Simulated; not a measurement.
# F8Zn2Sr2, a composed functional: a self-consistent calculation at fixed positions

Program: an electronic-structure code (development build), plane waves with its own PAW datasets. The cell is strained, with displaced atoms. It was generated, and needn't be a real material.

## Input

Lengths are in Å, energies in eV and positions fractional. Keys for the starting density, mixing and convergence are left out.

```yaml
crystal:
  lattice:
    - [0.100191, 5.492569, 0.050781]
    - [5.664014, 0.100191, 0.136684]
    - [2.735872, 2.742052, -5.914223]
  atoms:
    - { symbol: F, position: [0.209981, 0.305794, 0.845575] }
    - { symbol: F, position: [0.076559, 0.190857, 0.337422] }
    - { symbol: F, position: [0.952767, 0.869458, 0.830055] }
    - { symbol: F, position: [0.571652, 0.472382, 0.332614] }
    - { symbol: F, position: [0.533886, 0.931596, 0.675339] }
    - { symbol: F, position: [0.68876, 0.062964, 0.161079] }
    - { symbol: F, position: [0.819873, 0.40437, 0.665828] }
    - { symbol: F, position: [0.167165, 0.775473, 0.166521] }
    - { symbol: Zn, position: [0.001413, 0.015156, 0.993227] }
    - { symbol: Zn, position: [0.723423, 0.240489, 0.500409] }
    - { symbol: Sr, position: [0.493259, 0.501596, 0.009375] }
    - { symbol: Sr, position: [0.236445, 0.758134, 0.50683] }
kpoints:
  mp_grid: { grid: [4, 4, 3], shift: [0.5, 0.5, 0.0] }
magnetization:
  spin_polarized: false
scf:
  occupations: { method: gaussian, width: 0.0902 }
  lower_state_search: "off"
hamiltonian:
  pseudopotentials: { kind: paw }
  xc: { exchange: { b88: 0.89, rpbe: 0.11 }, correlation: pbesol }
basis:
  ecutwfc: 420
```

## Result

- Free energy: -20299.4227 eV per cell, -1691.6186 eV per atom (its zero depends on the PAW datasets)
- Energy extrapolated to zero smearing: -20299.4227 eV per cell
- Valence electrons: 100
- k-points at the start of the run: 24
- Spin: not polarised

Electrons near each atom are the smooth valence density's integral over a sphere (radii in Å: F 0.96, Zn 1.40, Sr 1.40). The spheres may overlap, only waves up to 11 Å⁻¹ are summed, and the values aren't ionic charges.

| Atom | Electrons |
|---|---|
| F 1 | 6.78 |
| F 2 | 6.73 |
| F 3 | 6.78 |
| F 4 | 6.75 |
| F 5 | 6.75 |
| F 6 | 6.78 |
| F 7 | 6.71 |
| F 8 | 6.73 |
| Zn 9 | 13.11 |
| Zn 10 | 12.24 |
| Sr 11 | 7.95 |
| Sr 12 | 7.94 |

Long-wave Fourier components of the smooth valence density, as the integral over the cell of the density times exp(-iG·r), in electrons:

| h k l | d, Å | Re | Im |
|---|---|---|---|
| 0 0 1 | 6.002 | 0.70 | 0.49 |
| 0 1 0 | 5.214 | 9.82 | -9.63 |
| 0 1 1 | 5.025 | 7.43 | 8.42 |
| 1 0 0 | 5.024 | 7.06 | 5.66 |
| 1 0 1 | 4.960 | 7.36 | -5.30 |
| 1 1 1 | 4.011 | 2.18 | -4.55 |
| 1 -1 0 | 3.872 | 0.76 | 1.25 |
| 1 1 0 | 3.409 | 30.6 | 0.72 |
| 0 1 -1 | 3.343 | 9.77 | 6.44 |
| 1 -1 1 | 3.285 | 28.3 | 2.34 |
| 1 1 2 | 3.265 | 28.3 | 1.45 |
| 1 0 -1 | 3.260 | 11.8 | -12.2 |
| 1 -1 -1 | 3.223 | 28.0 | 3.73 |
| 1 0 2 | 3.208 | 10.6 | 10.4 |

This state isn't known to be the ground state.
